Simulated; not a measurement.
# F6TiRb2K, a composed functional: a self-consistent calculation at fixed positions

Program: an electronic-structure code (development build), plane waves with its own PAW datasets. The cell is a slab in vacuum. It was generated, and needn't be a real material.

## Input

Lengths are in Å, energies in eV and positions fractional. Keys for the starting density, mixing and convergence are left out.

```yaml
crystal:
  lattice:
    - [6.3518, 0.0, 0.0]
    - [3.307341, -5.72527, 0.0]
    - [0.0, 0.0, 21.14947847]
  atoms:
    - { symbol: F, position: [0.277486, 0.784387, 0.40653927] }
    - { symbol: F, position: [0.812395, 0.274999, 0.40190116] }
    - { symbol: F, position: [0.032317, 0.42436, 0.53903852] }
    - { symbol: F, position: [0.433637, 0.994653, 0.55164198] }
    - { symbol: F, position: [0.458605, 0.404031, 0.54713546] }
    - { symbol: F, position: [0.813941, 0.803776, 0.41661439] }
    - { symbol: Ti, position: [0.284998, 0.290034, 0.59809884] }
    - { symbol: Rb, position: [0.289439, 0.306179, 0.41616073] }
    - { symbol: Rb, position: [0.98035, 0.938605, 0.53811867] }
    - { symbol: K, position: [0.614353, 0.620165, 0.47946941] }
kpoints:
  mp_grid: { grid: [3, 3, 1], shift: [0.0, 0.0, 0.0] }
magnetization:
  spin_polarized: false
scf:
  occupations: { method: fermi_dirac }
  lower_state_search: "off"
hamiltonian:
  pseudopotentials: { kind: paw }
  xc: { exchange: { pbe: 0.27, b88: 0.73 }, correlation: lyp }
efield:
  axis: 3
  dipole_correction: true
  amplitude: -0.27
basis:
  ecutwfc: 420
```

## Result

- Free energy: -15466.2279 eV per cell, -1546.6228 eV per atom (its zero depends on the PAW datasets)
- Energy extrapolated to zero smearing: -15465.9481 eV per cell
- Valence electrons: 81
- k-points at the start of the run: 5
- Spin: not polarised

Electrons near each atom are the smooth valence density's integral over a sphere (radii in Å: F 0.96, Ti 1.40, Rb 1.40, K 1.40). The spheres may overlap, only waves up to 11 Å⁻¹ are summed, and the values aren't ionic charges.

| Atom | Electrons |
|---|---|
| F 1 | 6.53 |
| F 2 | 6.51 |
| F 3 | 6.69 |
| F 4 | 6.67 |
| F 5 | 6.67 |
| F 6 | 6.54 |
| Ti 7 | 11.18 |
| Rb 8 | 7.41 |
| Rb 9 | 7.41 |
| K 10 | 7.92 |

Long-wave Fourier components of the smooth valence density, as the integral over the cell of the density times exp(-iG·r), in electrons:

| h k l | d, Å | Re | Im |
|---|---|---|---|
| 0 0 1 | 21.149 | -72.1 | -2.29 |
| 0 0 2 | 10.575 | 48.9 | 2.92 |
| 0 0 3 | 7.050 | -19.8 | -0.44 |
| 0 1 0 | 5.725 | -5.99 | -8.69 |
| 1 1 0 | 5.608 | -8.83 | 3.19 |
| 0 1 1 | 5.526 | 12.7 | 6.16 |
| 0 1 -1 | 5.526 | -1.60 | 6.99 |
| 1 0 0 | 5.500 | -4.50 | -10.4 |
| 1 1 1 | 5.421 | 4.03 | -9.74 |
| 1 1 -1 | 5.421 | 11.3 | 5.30 |
| 1 0 1 | 5.323 | 11.7 | 5.78 |
| 1 0 -1 | 5.323 | -3.17 | 10.9 |
| 0 0 4 | 5.287 | -6.01 | -5.35 |
| 0 1 2 | 5.035 | -16.6 | -0.94 |

This state isn't known to be the ground state.
